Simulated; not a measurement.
# BrReSi2As2Ta2, a composed functional: a self-consistent calculation at fixed positions

Program: an electronic-structure code (development build), plane waves with its own PAW datasets. The cell is a stack of two films. It was generated, and needn't be a real material.

## Input

Lengths are in Å, energies in eV and positions fractional. Keys for the starting density, mixing and convergence are left out.

```yaml
crystal:
  lattice:
    - [3.837135, 0.015774, 0.048299]
    - [1.016447, -3.599399, -0.016309]
    - [0.145667, 0.095183, 11.791602]
  atoms:
    - { symbol: Br, position: [0.769818, 0.364159, 0.124649] }
    - { symbol: Re, position: [0.164512, 0.674594, 0.20049] }
    - { symbol: Si, position: [0.752112, 0.904262, 0.425908] }
    - { symbol: Si, position: [0.28511, 0.394636, 0.411643] }
    - { symbol: As, position: [0.811167, 0.393888, 0.794002] }
    - { symbol: As, position: [0.231548, 0.964562, 0.66321] }
    - { symbol: Ta, position: [0.753897, 0.426471, 0.574299] }
    - { symbol: Ta, position: [0.263097, 0.924789, 0.889188] }
kpoints:
  mp_grid: { grid: [5, 5, 2], shift: [0.5, 0.0, 0.0] }
magnetization:
  spin_polarized: false
scf:
  occupations: { method: fermi_dirac }
  lower_state_search: "off"
hamiltonian:
  pseudopotentials: { kind: paw }
  xc: { exchange: { slater: 0.68, b88: 0.32 }, correlation: lda }
basis:
  ecutwfc: 420
```

## Result

- Free energy: -43941.8175 eV per cell, -5492.7272 eV per atom (its zero depends on the PAW datasets)
- Energy extrapolated to zero smearing: -43941.6914 eV per cell
- Valence electrons: 86
- k-points at the start of the run: 26
- Spin: not polarised

Electrons near each atom are the smooth valence density's integral over a sphere (radii in Å: Br 1.40, Re 1.40, Si 1.40, As 1.40, Ta 1.40). The spheres may overlap, only waves up to 11 Å⁻¹ are summed, and the values aren't ionic charges.

| Atom | Electrons |
|---|---|
| Br 1 | 6.35 |
| Re 2 | 13.54 |
| Si 3 | 3.64 |
| Si 4 | 3.56 |
| As 5 | 14.41 |
| As 6 | 14.41 |
| Ta 7 | 11.46 |
| Ta 8 | 11.04 |

Long-wave Fourier components of the smooth valence density, as its integral over the cell times exp(-iG·r), in electrons:

| h k l | d, Å | Re | Im |
|---|---|---|---|
| 0 0 1 | 11.788 | -2.53 | 18.0 |
| 0 0 2 | 5.894 | -16.5 | -10.8 |
| 0 0 3 | 3.929 | -14.1 | 8.09 |
| 1 0 0 | 3.696 | 10.3 | -5.36 |
| 0 1 0 | 3.603 | -4.87 | 1.35 |
| 1 0 1 | 3.555 | -2.53 | -4.53 |
| 1 0 -1 | 3.498 | 6.38 | -4.39 |
| 0 1 -1 | 3.461 | -9.49 | -4.68 |
| 0 1 1 | 3.430 | 9.93 | 11.2 |
| 1 0 2 | 3.172 | -10.7 | 3.02 |
| 0 1 -2 | 3.096 | 0.72 | -4.84 |
| 1 0 -2 | 3.092 | -4.20 | 8.58 |
| 0 1 2 | 3.053 | 5.15 | -1.20 |
| 1 1 0 | 3.015 | 16.7 | -24.5 |

This state isn't known to be the ground state.
